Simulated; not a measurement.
# Pd4Lu4Pb2, r2SCAN: a self-consistent calculation at fixed positions

Program: an electronic-structure code (development build), plane waves with its own PAW datasets. The cell is strained, with displaced atoms. It was generated, and needn't be a real material.

## Input

Lengths are in Å, energies in eV and positions fractional. Keys for the starting density, mixing and convergence are left out.

```yaml
crystal:
  lattice:
    - [7.441111, -0.283407, -0.141672]
    - [-0.283407, 7.517342, -0.214115]
    - [-0.065558, -0.099081, 3.67914]
  atoms:
    - { symbol: Pd, position: [0.377627, 0.858278, 0.067426] }
    - { symbol: Pd, position: [0.089666, 0.405281, 0.949419] }
    - { symbol: Pd, position: [0.619928, 0.083806, 0.012507] }
    - { symbol: Pd, position: [0.895168, 0.597394, 0.018738] }
    - { symbol: Lu, position: [0.19025, 0.651437, 0.57078] }
    - { symbol: Lu, position: [0.352222, 0.171634, 0.474458] }
    - { symbol: Lu, position: [0.829419, 0.311239, 0.51703] }
    - { symbol: Lu, position: [0.697741, 0.846532, 0.469964] }
    - { symbol: Pb, position: [0.975481, 0.009899, 0.927171] }
    - { symbol: Pb, position: [0.49337, 0.510105, 0.064004] }
kpoints:
  mp_grid: { grid: [3, 3, 5], shift: [0.5, 0.5, 0.5] }
magnetization:
  spin_polarized: false
scf:
  occupations: { method: fermi_dirac }
  lower_state_search: "off"
hamiltonian:
  pseudopotentials: { kind: paw }
  xc: r2scan
basis:
  ecutwfc: 500
```

## Result

- Free energy: -110763.6168 eV per cell, -11076.3617 eV per atom (its zero depends on the PAW datasets)
- Energy extrapolated to zero smearing: -110763.5571 eV per cell
- Valence electrons: 200
- k-points at the start of the run: 23
- Spin: not polarised

Electrons near each atom are the smooth valence density's integral over a sphere (radii in Å: Pd 1.40, Lu 1.40, Pb 1.40). The spheres may overlap, only waves up to 11 Å⁻¹ are summed, and the values aren't ionic charges.

| Atom | Electrons |
|---|---|
| Pd 1 | 17.64 |
| Pd 2 | 18.02 |
| Pd 3 | 17.76 |
| Pd 4 | 17.85 |
| Lu 5 | 23.12 |
| Lu 6 | 22.85 |
| Lu 7 | 23.05 |
| Lu 8 | 23.05 |
| Pb 9 | 12.25 |
| Pb 10 | 12.21 |

Long-wave Fourier components of the smooth valence density, as its integral over the cell times exp(-iG·r), in electrons:

| h k l | d, Å | Re | Im |
|---|---|---|---|
| 0 1 0 | 7.492 | -0.55 | 0.88 |
| 1 0 0 | 7.421 | 1.25 | 4.69 |
| 1 -1 0 | 5.489 | -40.2 | 14.0 |
| 1 1 0 | 5.080 | -28.3 | 9.46 |
| 0 2 0 | 3.746 | -5.61 | -3.75 |
| 2 0 0 | 3.710 | -16.6 | 14.1 |
| 0 0 1 | 3.673 | -5.52 | 0.13 |
| 1 -2 0 | 3.453 | 30.3 | 0.30 |
| 2 -1 0 | 3.432 | -25.3 | 12.2 |
| 0 1 -1 | 3.375 | -7.44 | 15.6 |
| 1 0 -1 | 3.345 | -1.73 | -20.8 |
| 1 2 0 | 3.245 | -21.2 | 6.08 |
| 1 0 1 | 3.240 | 9.89 | 19.4 |
| 2 1 0 | 3.227 | 13.6 | -8.50 |

This state isn't known to be the ground state.
